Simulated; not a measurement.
# Se4Sb4I4, r2SCAN: a self-consistent calculation at fixed positions

Program: an electronic-structure code (development build), plane waves with its own PAW datasets. The cell is a known structure type with other elements put in, at an estimated volume, with no exact symmetry. It was generated, and needn't be a real material.

## Input

Lengths are in Å, energies in eV and positions fractional. Keys for the starting density, mixing and convergence are left out.

```yaml
crystal:
  lattice:
    - [8.84271354, -0.06061273, -0.18086285]
    - [-0.07206655, 10.59217429, -0.00865195]
    - [-0.08703523, -0.00350184, 4.32267545]
  atoms:
    - { symbol: Se, position: [0.855048, 0.059958, 0.26176] }
    - { symbol: Se, position: [0.16234, 0.963773, 0.799358] }
    - { symbol: Se, position: [0.357456, 0.451184, 0.193348] }
    - { symbol: Se, position: [0.676969, 0.55108, 0.732826] }
    - { symbol: Sb, position: [0.091697, 0.116093, 0.250466] }
    - { symbol: Sb, position: [0.917606, 0.871865, 0.713039] }
    - { symbol: Sb, position: [0.61826, 0.339853, 0.245633] }
    - { symbol: Sb, position: [0.359568, 0.619736, 0.769529] }
    - { symbol: I, position: [0.485256, 0.836675, 0.261398] }
    - { symbol: I, position: [0.472769, 0.151925, 0.73864] }
    - { symbol: I, position: [0.990043, 0.686294, 0.258847] }
    - { symbol: I, position: [0.990194, 0.302015, 0.71381] }
kpoints:
  mp_grid: { grid: [2, 2, 4], shift: [0.5, 0.0, 0.0] }
magnetization:
  spin_polarized: false
scf:
  occupations: { method: fermi_dirac }
  lower_state_search: "off"
hamiltonian:
  pseudopotentials: { kind: paw }
  xc: r2scan
basis:
  ecutwfc: 500
```

## Result

- Free energy: -78022.0700 eV per cell, -6501.8392 eV per atom (its zero depends on the PAW datasets)
- Energy extrapolated to zero smearing: -78022.0689 eV per cell
- Valence electrons: 192
- k-points at the start of the run: 8
- Spin: not polarised

Electrons near each atom are the smooth valence density's integral over a sphere (radii in Å: Se 1.40, Sb 1.40, I 1.40). The spheres may overlap, only waves up to 11 Å⁻¹ are summed, and the values aren't ionic charges.

| Atom | Electrons |
|---|---|
| Se 1 | 15.36 |
| Se 2 | 15.21 |
| Se 3 | 15.04 |
| Se 4 | 14.76 |
| Sb 5 | 13.28 |
| Sb 6 | 13.00 |
| Sb 7 | 12.78 |
| Sb 8 | 12.80 |
| I 9 | 15.04 |
| I 10 | 15.03 |
| I 11 | 15.07 |
| I 12 | 15.09 |

Long-wave Fourier components of the smooth valence density, as the integral over the cell of the density times exp(-iG·r), in electrons:

| h k l | d, Å | Re | Im |
|---|---|---|---|
| 0 1 0 | 10.591 | 8.74 | -3.29 |
| 1 0 0 | 8.837 | 5.81 | -3.36 |
| 1 -1 0 | 6.831 | 27.4 | -5.30 |
| 1 1 0 | 6.740 | 34.3 | -2.84 |
| 0 2 0 | 5.296 | 9.43 | -7.07 |
| 1 -2 0 | 4.570 | -1.67 | -1.47 |
| 1 2 0 | 4.515 | -7.75 | -10.6 |
| 2 0 0 | 4.418 | 39.9 | 12.6 |
| 0 0 1 | 4.320 | -0.25 | -0.57 |
| 2 -1 0 | 4.098 | 28.0 | 0.15 |
| 2 1 0 | 4.058 | -0.02 | -4.44 |
| 0 1 -1 | 4.003 | -0.52 | 2.06 |
| 0 1 1 | 3.997 | -4.73 | -1.39 |
| 1 0 -1 | 3.945 | -10.6 | -12.0 |

This state isn't known to be the ground state.
